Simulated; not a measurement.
# Te4Au4I3, RPBE: a self-consistent calculation at fixed positions

Program: an electronic-structure code (development build), plane waves with its own PAW datasets. The cell is a crystal's, with a point defect. It was generated, and needn't be a real material.

## Input

Lengths are in Å, energies in eV and positions fractional. Keys for the starting density, mixing and convergence are left out.

```yaml
crystal:
  lattice:
    - [7.450354, -0.128872, -0.045759]
    - [-0.134356, 7.560426, 0.008761]
    - [-2.11348, 0.043807, 7.080288]
  atoms:
    - { symbol: Te, position: [0.667123, 0.155502, 0.007798] }
    - { symbol: Te, position: [0.308236, 0.651461, 0.500735] }
    - { symbol: Te, position: [0.326166, 0.862148, 0.013128] }
    - { symbol: Te, position: [0.666604, 0.363832, 0.494032] }
    - { symbol: Au, position: [0.470621, 0.15649, 0.238915] }
    - { symbol: Au, position: [0.554314, 0.649004, 0.245102] }
    - { symbol: Au, position: [0.521255, 0.871378, 0.753716] }
    - { symbol: Au, position: [0.453755, 0.366376, 0.763235] }
    - { symbol: I, position: [0.16558, 0.072641, 0.417105] }
    - { symbol: I, position: [0.808922, 0.609682, 0.113396] }
    - { symbol: I, position: [0.169839, 0.409189, 0.873465] }
kpoints:
  mp_grid: { grid: [3, 3, 3], shift: [0.0, 0.0, 0.5] }
magnetization:
  spin_polarized: false
scf:
  occupations: { method: fermi_dirac, width: 0.1148 }
  lower_state_search: "off"
hamiltonian:
  pseudopotentials: { kind: paw }
  xc: rpbe
basis:
  ecutwfc: 420
```

## Result

- Free energy: -103174.7482 eV per cell, -9379.5226 eV per atom (its zero depends on the PAW datasets)
- Energy extrapolated to zero smearing: -103174.6587 eV per cell
- Valence electrons: 191
- k-points at the start of the run: 14
- Spin: not polarised

Electrons near each atom are the smooth valence density's integral over a sphere (radii in Å: Te 1.40, Au 1.40, I 1.40). The spheres may overlap, only waves up to 11 Å⁻¹ are summed, and the values aren't ionic charges.

| Atom | Electrons |
|---|---|
| Te 1 | 14.10 |
| Te 2 | 13.96 |
| Te 3 | 14.04 |
| Te 4 | 14.06 |
| Au 5 | 17.92 |
| Au 6 | 17.98 |
| Au 7 | 17.80 |
| Au 8 | 17.91 |
| I 9 | 15.03 |
| I 10 | 15.21 |
| I 11 | 15.15 |

Long-wave Fourier components of the smooth valence density, as its integral over the cell times exp(-iG·r), in electrons:

| h k l | d, Å | Re | Im |
|---|---|---|---|
| 0 1 0 | 7.557 | -11.7 | -6.31 |
| 1 0 0 | 7.123 | -72.1 | -13.6 |
| 0 0 1 | 7.067 | 12.5 | -9.01 |
| 1 0 -1 | 5.961 | -19.1 | 14.1 |
| 1 -1 0 | 5.271 | -8.78 | -11.7 |
| 0 1 1 | 5.167 | 11.9 | -3.44 |
| 0 1 -1 | 5.157 | -3.82 | 11.2 |
| 1 1 0 | 5.100 | 0.21 | -13.1 |
| 1 -1 -1 | 4.748 | 13.7 | 13.4 |
| 1 1 -1 | 4.615 | -8.39 | 12.9 |
| 1 0 1 | 4.414 | 13.2 | 9.87 |
| 1 -1 1 | 3.844 | -45.7 | -3.64 |
| 1 1 1 | 3.780 | -50.2 | 8.71 |
| 0 2 0 | 3.779 | -8.04 | -7.50 |

This state isn't known to be the ground state.
